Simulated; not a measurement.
# K4F10Sn2, PBE: a self-consistent calculation at fixed positions

Program: an electronic-structure code (development build), plane waves with its own PAW datasets. The cell is disordered. It was generated, and needn't be a real material.

## Input

Lengths are in Å, energies in eV and positions fractional. Keys for the starting density, mixing and convergence are left out.

```yaml
crystal:
  lattice:
    - [5.92103, 1.125851, -1.066597]
    - [1.363003, 7.23785, -1.410885]
    - [-0.442647, -0.709951, 7.261624]
  atoms:
    - { symbol: K, position: [0.773497, 0.864284, 0.203705] }
    - { symbol: K, position: [0.79198, 0.315059, 0.143052] }
    - { symbol: F, position: [0.747279, 0.549417, 0.907] }
    - { symbol: F, position: [0.331781, 0.552913, 0.186431] }
    - { symbol: F, position: [0.941478, 0.927018, 0.92137] }
    - { symbol: F, position: [0.251958, 0.517925, 0.510322] }
    - { symbol: F, position: [0.233467, 0.841886, 0.273426] }
    - { symbol: F, position: [0.935063, 0.608108, 0.446236] }
    - { symbol: F, position: [0.110129, 0.511521, 0.25858] }
    - { symbol: F, position: [0.525615, 0.684559, 0.288248] }
    - { symbol: F, position: [0.772388, 0.203176, 0.663152] }
    - { symbol: F, position: [0.068355, 0.63093, 0.693626] }
    - { symbol: K, position: [0.20297, 0.310851, 0.854115] }
    - { symbol: K, position: [0.584305, 0.808226, 0.673159] }
    - { symbol: Sn, position: [0.316341, 0.18084, 0.412402] }
    - { symbol: Sn, position: [0.331187, 0.715202, 0.961998] }
kpoints:
  mp_grid: { grid: [3, 3, 3], shift: [0.0, 0.5, 0.5] }
magnetization:
  spin_polarized: false
scf:
  occupations: { method: fermi_dirac }
  lower_state_search: "off"
hamiltonian:
  pseudopotentials: { kind: paw }
  xc: pbe
basis:
  ecutwfc: 420
```

## Result

- Free energy: -26271.3773 eV per cell, -1641.9611 eV per atom (its zero depends on the PAW datasets)
- Energy extrapolated to zero smearing: -26271.2516 eV per cell
- Valence electrons: 134
- k-points at the start of the run: 14
- Spin: not polarised

Electrons near each atom are the smooth valence density's integral over a sphere (radii in Å: K 1.40, F 0.96, Sn 1.40). The spheres may overlap, only waves up to 11 Å⁻¹ are summed, and the values aren't ionic charges.

| Atom | Electrons |
|---|---|
| K 1 | 7.88 |
| K 2 | 7.85 |
| F 3 | 6.66 |
| F 4 | 6.66 |
| F 5 | 6.66 |
| F 6 | 6.66 |
| F 7 | 6.70 |
| F 8 | 6.62 |
| F 9 | 6.61 |
| F 10 | 6.70 |
| F 11 | 6.57 |
| F 12 | 6.66 |
| K 13 | 7.84 |
| K 14 | 7.84 |
| Sn 15 | 11.93 |
| Sn 16 | 12.02 |

Long-wave Fourier components of the smooth valence density, as its integral over the cell times exp(-iG·r), in electrons:

| h k l | d, Å | Re | Im |
|---|---|---|---|
| 0 0 1 | 6.907 | 1.92 | -12.6 |
| 0 1 0 | 6.750 | -22.6 | 22.7 |
| 1 0 0 | 5.578 | 3.70 | -15.6 |
| 0 1 -1 | 5.461 | -4.78 | 5.83 |
| 1 1 0 | 5.262 | -2.72 | 7.04 |
| 1 1 -1 | 5.022 | 25.7 | -7.97 |
| 1 0 -1 | 4.712 | 11.6 | 1.83 |
| 0 1 1 | 4.373 | 5.65 | 12.9 |
| 1 0 1 | 4.043 | -9.17 | 13.0 |
| 1 -1 0 | 3.725 | -7.35 | 16.1 |
| 1 1 1 | 3.663 | 21.2 | -10.8 |
| 1 2 -1 | 3.577 | -5.59 | 20.0 |
| 0 0 2 | 3.454 | -10.5 | 9.28 |
| 1 2 0 | 3.450 | 5.58 | 3.82 |

This state isn't known to be the ground state.
